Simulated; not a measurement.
# Tb3P3LaS2Rb, a composed functional: a self-consistent calculation at fixed positions

Program: an electronic-structure code (development build), plane waves with its own PAW datasets. The cell is a stack of two films. It was generated, and needn't be a real material.

## Input

Lengths are in Å, energies in eV and positions fractional. Keys for the starting density, mixing and convergence are left out.

```yaml
crystal:
  lattice:
    - [4.176912, -0.031235, 0.069794]
    - [2.115506, -3.611253, 0.048999]
    - [0.300295, -0.070062, 17.898516]
  atoms:
    - { symbol: Tb, position: [0.983733, 0.869834, 0.128168] }
    - { symbol: Tb, position: [0.281968, 0.246235, 0.298625] }
    - { symbol: Tb, position: [0.628656, 0.569988, 0.470445] }
    - { symbol: P, position: [0.28745, 0.232896, 0.037066] }
    - { symbol: P, position: [0.630653, 0.605716, 0.211335] }
    - { symbol: P, position: [0.945495, 0.9347, 0.380403] }
    - { symbol: La, position: [0.96584, 0.75605, 0.957051] }
    - { symbol: S, position: [0.955033, 0.755349, 0.592137] }
    - { symbol: S, position: [0.29944, 0.082431, 0.862782] }
    - { symbol: Rb, position: [0.614315, 0.443216, 0.727671] }
kpoints:
  mp_grid: { grid: [5, 5, 1], shift: [0.5, 0.0, 0.5] }
magnetization:
  spin_polarized: false
scf:
  occupations: { method: fermi_dirac, width: 0.0187 }
  lower_state_search: "off"
hamiltonian:
  pseudopotentials: { kind: paw }
  xc: { exchange: rpw86, correlation: lyp }
basis:
  ecutwfc: 420
```

## Result

- Free energy: -43746.5388 eV per cell, -4374.6539 eV per atom (its zero depends on the PAW datasets)
- Energy extrapolated to zero smearing: -43746.5378 eV per cell
- Valence electrons: 104
- k-points at the start of the run: 13
- Spin: not polarised

Electrons near each atom are the smooth valence density's integral over a sphere (radii in Å: Tb 1.40, P 1.39, La 1.40, S 1.32, Rb 1.40). The spheres may overlap, only waves up to 11 Å⁻¹ are summed, and the values aren't ionic charges.

| Atom | Electrons |
|---|---|
| Tb 1 | 16.91 |
| Tb 2 | 16.86 |
| Tb 3 | 16.71 |
| P 4 | 4.93 |
| P 5 | 4.69 |
| P 6 | 4.68 |
| La 7 | 8.45 |
| S 8 | 5.15 |
| S 9 | 5.35 |
| Rb 10 | 7.44 |

Long-wave Fourier components of the smooth valence density, as its integral over the cell times exp(-iG·r), in electrons:

| h k l | d, Å | Re | Im |
|---|---|---|---|
| 0 0 1 | 17.891 | -0.74 | -24.6 |
| 0 0 2 | 8.945 | 3.46 | 2.31 |
| 0 0 3 | 5.963 | -5.01 | -5.03 |
| 0 0 4 | 4.473 | 2.74 | 2.23 |
| 1 1 0 | 3.634 | -1.01 | 4.34 |
| 0 1 0 | 3.595 | -3.31 | 7.33 |
| 1 0 0 | 3.587 | 5.09 | 0.26 |
| 1 1 1 | 3.584 | 5.36 | 24.9 |
| 0 0 5 | 3.578 | -23.5 | 3.77 |
| 1 1 -1 | 3.538 | -7.68 | 11.0 |
| 1 0 1 | 3.534 | 8.54 | -16.0 |
| 0 1 1 | 3.530 | 15.3 | -3.09 |
| 0 1 -1 | 3.520 | 21.3 | 9.81 |
| 1 0 -1 | 3.501 | 26.7 | -3.01 |

This state isn't known to be the ground state.
